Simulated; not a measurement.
# TbO2, r2SCAN +U with spin-orbit coupling: a self-consistent calculation at fixed positions

Program: an electronic-structure code (development build), plane waves with its own PAW datasets. The cell is a known structure type with other elements put in, at an estimated volume. It was generated, and needn't be a real material.

## Input

Lengths are in Å, energies in eV and positions fractional. Keys for the starting density, mixing and convergence are left out.

```yaml
crystal:
  lattice:
    - [0.0, 2.63489244, 2.63489244]
    - [2.63489244, 0.0, 2.63489244]
    - [2.63489244, 2.63489244, 0.0]
  atoms:
    - { symbol: Tb, position: [0.0, 0.0, 0.0] }
    - { symbol: O, position: [0.25, 0.25, 0.25] }
    - { symbol: O, position: [0.75, 0.75, 0.75] }
kpoints:
  mp_grid: { grid: [6, 6, 6], shift: [0.0, 0.0, 0.0] }
magnetization:
  noncollinear: true
  spin_orbit: true
scf:
  occupations: { method: gaussian, width: 0.0492 }
hamiltonian:
  pseudopotentials: { kind: paw_fr }
  xc: r2scan
  hubbard:
    projectors: all-electron-ortho-atomic
    sites: [{ species: Tb, l: f, u: 5.02, j: 0.73 }]
basis:
  ecutwfc: 500
```

## Result

- Free energy: -11072.8969 eV per cell, -3690.9656 eV per atom (its zero depends on the PAW datasets)
- Energy extrapolated to zero smearing: -11072.8935 eV per cell
- Valence electrons: 31
- k-points at the start of the run: 112 (the crystal's symmetry wasn't imposed)
- Spin: spinor wavefunctions, with every site's spin moment under 0.01 μB

Electrons near each atom are the smooth valence density's integral over a sphere (radii in Å: Tb 1.40, O 0.95). The spheres may overlap, only waves up to 11 Å⁻¹ are summed, and the values aren't ionic charges.

| Atom | Electrons |
|---|---|
| Tb 1 | 17.00 |
| O 2 | 5.68 |
| O 3 | 5.68 |

Eigenvalues of the Hubbard occupation matrices (spin and orbital together):

- Tb 1 4f: 0.01 0.01 0.01 0.01 0.03 0.03 0.97 0.97 0.99 0.99 1.00 1.00 1.00 1.00

Long-wave Fourier components of the smooth valence density, as its integral over the cell times exp(-iG·r), in electrons:

| h k l | d, Å | Re | Im |
|---|---|---|---|
| 0 0 1 | 3.042 | 11.7 | 0.00 |
| 0 1 0 | 3.042 | 11.7 | 0.00 |
| 1 0 0 | 3.042 | 11.7 | 0.00 |
| 1 1 1 | 3.042 | 11.7 | 0.00 |
| 0 1 1 | 2.635 | 2.07 | 0.00 |
| 1 0 1 | 2.635 | 2.11 | 0.00 |
| 1 1 0 | 2.635 | 2.11 | 0.00 |
| 0 1 -1 | 1.863 | 12.3 | 0.00 |
| 1 0 -1 | 1.863 | 12.3 | 0.00 |
| 1 1 2 | 1.863 | 12.3 | 0.00 |
| 1 -1 0 | 1.863 | 12.3 | 0.00 |
| 1 2 1 | 1.863 | 12.3 | 0.00 |
| 2 1 1 | 1.863 | 12.3 | 0.00 |
| 0 1 2 | 1.589 | 5.17 | 0.00 |

A later search on this cell and these settings reached a lower state, so the state above isn't the ground state. An open f shell has many self-consistent states, and a run often ends in a higher one.
